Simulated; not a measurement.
# BiNb3N, PBE: a self-consistent calculation at fixed positions

Program: an electronic-structure code (development build), plane waves with its own PAW datasets. The cell is a known structure type with other elements put in, then strained and with its atoms displaced. It was generated, and needn't be a real material.

## Input

Lengths are in Å, energies in eV and positions fractional. Keys for the starting density, mixing and convergence are left out.

```yaml
crystal:
  lattice:
    - [4.488679, -0.041466, -0.017845]
    - [-0.041466, 4.490431, 0.005535]
    - [-0.017845, 0.005535, 4.516403]
  atoms:
    - { symbol: Bi, position: [0.044062, 0.008316, 0.01884] }
    - { symbol: Nb, position: [0.028892, 0.512381, 0.521019] }
    - { symbol: Nb, position: [0.479022, 0.996683, 0.585613] }
    - { symbol: Nb, position: [0.460305, 0.524532, 0.002353] }
    - { symbol: "N", position: [0.569059, 0.49921, 0.503238] }
kpoints:
  mp_grid: { grid: [4, 4, 4], shift: [0.0, 0.0, 0.5] }
magnetization:
  spin_polarized: false
scf:
  occupations: { method: fermi_dirac }
  lower_state_search: "off"
hamiltonian:
  pseudopotentials: { kind: paw }
  xc: pbe
basis:
  ecutwfc: 420
```

## Result

- Free energy: -26437.7116 eV per cell, -5287.5423 eV per atom (its zero depends on the PAW datasets)
- Energy extrapolated to zero smearing: -26437.6468 eV per cell
- Valence electrons: 59
- k-points at the start of the run: 32
- Spin: not polarised

Electrons near each atom are the smooth valence density's integral over a sphere (radii in Å: Bi 1.40, Nb 1.40, N 1.02). The spheres may overlap, only waves up to 11 Å⁻¹ are summed, and the values aren't ionic charges.

| Atom | Electrons |
|---|---|
| Bi 1 | 13.03 |
| Nb 2 | 11.40 |
| Nb 3 | 11.38 |
| Nb 4 | 11.38 |
| N 5 | 4.91 |

Long-wave Fourier components of the smooth valence density, as its integral over the cell times exp(-iG·r), in electrons:

| h k l | d, Å | Re | Im |
|---|---|---|---|
| 0 0 1 | 4.516 | -1.36 | 4.88 |
| 0 1 0 | 4.490 | -2.60 | 1.84 |
| 1 0 0 | 4.488 | -2.56 | -6.66 |
| 1 -1 0 | 3.204 | 3.64 | -0.53 |
| 1 0 -1 | 3.196 | 2.94 | 0.30 |
| 0 1 1 | 3.188 | 5.46 | 1.84 |
| 0 1 -1 | 3.180 | 5.90 | -1.83 |
| 1 0 1 | 3.171 | 3.65 | -7.17 |
| 1 1 0 | 3.145 | 4.22 | -2.69 |
| 1 -1 -1 | 2.622 | 19.5 | 6.64 |
| 1 -1 1 | 2.604 | 19.5 | -2.39 |
| 1 1 -1 | 2.586 | 19.2 | 3.40 |
| 1 1 1 | 2.576 | 19.2 | -5.30 |
| 0 0 2 | 2.258 | 19.0 | -6.73 |

This state isn't known to be the ground state.
